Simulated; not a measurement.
# N2SbGd2, a composed functional: a self-consistent calculation at fixed positions

Program: an electronic-structure code (development build), plane waves with its own PAW datasets. The cell is a known structure type with other elements put in, at an estimated volume. It was generated, and needn't be a real material.

## Input

Lengths are in Å, energies in eV and positions fractional. Keys for the starting density, mixing and convergence are left out.

```yaml
crystal:
  lattice:
    - [0.0, 4.00262, 0.0]
    - [4.00262, 0.0, 0.0]
    - [2.00131, 2.00131, -6.70728]
  atoms:
    - { symbol: "N", position: [0.25, 0.75, 0.5] }
    - { symbol: "N", position: [0.75, 0.25, 0.5] }
    - { symbol: Sb, position: [0.0, 0.0, 0.0] }
    - { symbol: Gd, position: [0.344, 0.344, 0.312], spin: 7.0 }
    - { symbol: Gd, position: [0.656, 0.656, 0.688], spin: 7.0 }
kpoints:
  mp_grid: { grid: [3, 3, 2], shift: [0, 0, 0] }
magnetization:
  spin_polarized: true
scf:
  occupations: { method: fermi_dirac }
hamiltonian:
  pseudopotentials: { kind: paw }
  xc:
    exchange: pbe
    correlation: pbe
    exx: { coeff: 0.486, omega: 0.149 }
basis:
  ecutwfc: 420
```

## Result

The hybrid ran on the mesh above. Its free energy and density were then corrected to a 5×5×3 mesh, by adding the change that a PBE run showed between the two meshes.

- Free energy: -25938.6729 eV per cell, -5187.7346 eV per atom (its zero depends on the PAW datasets)
- Valence electrons: 61
- k-points at the start of the run: 8
- Spin: collinear
- Total spin moment of the cell: about 12.2 μB

Electrons near each atom are the smooth valence density's integral over a sphere (radii in Å: N 1.02, Sb 1.40, Gd 1.40). The spheres may overlap, only waves up to 11 Å⁻¹ are summed, and the values aren't ionic charges. The spin moments are the program's own, from other spheres that don't overlap.

| Atom | Electrons | Spin moment, μB |
|---|---|---|
| N 1 | 4.73 | -0.91 |
| N 2 | 4.73 | -0.91 |
| Sb 3 | 13.00 | -0.08 |
| Gd 4 | 15.68 | 6.94 |
| Gd 5 | 15.68 | 6.94 |

Long-wave Fourier components of the smooth valence density, as its integral over the cell times exp(-iG·r), in electrons:

| h k l | d, Å | Re | Im |
|---|---|---|---|
| 0 0 1 | 6.707 | -8.23 | 0.00 |
| 0 1 0 | 3.836 | -3.11 | 0.00 |
| 0 1 1 | 3.836 | -3.11 | 0.00 |
| 1 0 0 | 3.836 | -3.11 | 0.00 |
| 1 0 1 | 3.836 | -3.11 | 0.00 |
| 0 0 2 | 3.354 | 0.92 | 0.00 |
| 0 1 2 | 2.982 | 29.0 | 0.00 |
| 0 1 -1 | 2.982 | 29.0 | 0.00 |
| 1 0 2 | 2.982 | 29.0 | 0.00 |
| 1 0 -1 | 2.982 | 29.0 | 0.00 |
| 1 1 1 | 2.830 | 21.5 | 0.00 |
| 1 -1 0 | 2.830 | 21.5 | 0.00 |
| 1 1 0 | 2.608 | 6.92 | 0.00 |
| 1 1 2 | 2.608 | 6.92 | 0.00 |

This state isn't known to be the ground state.
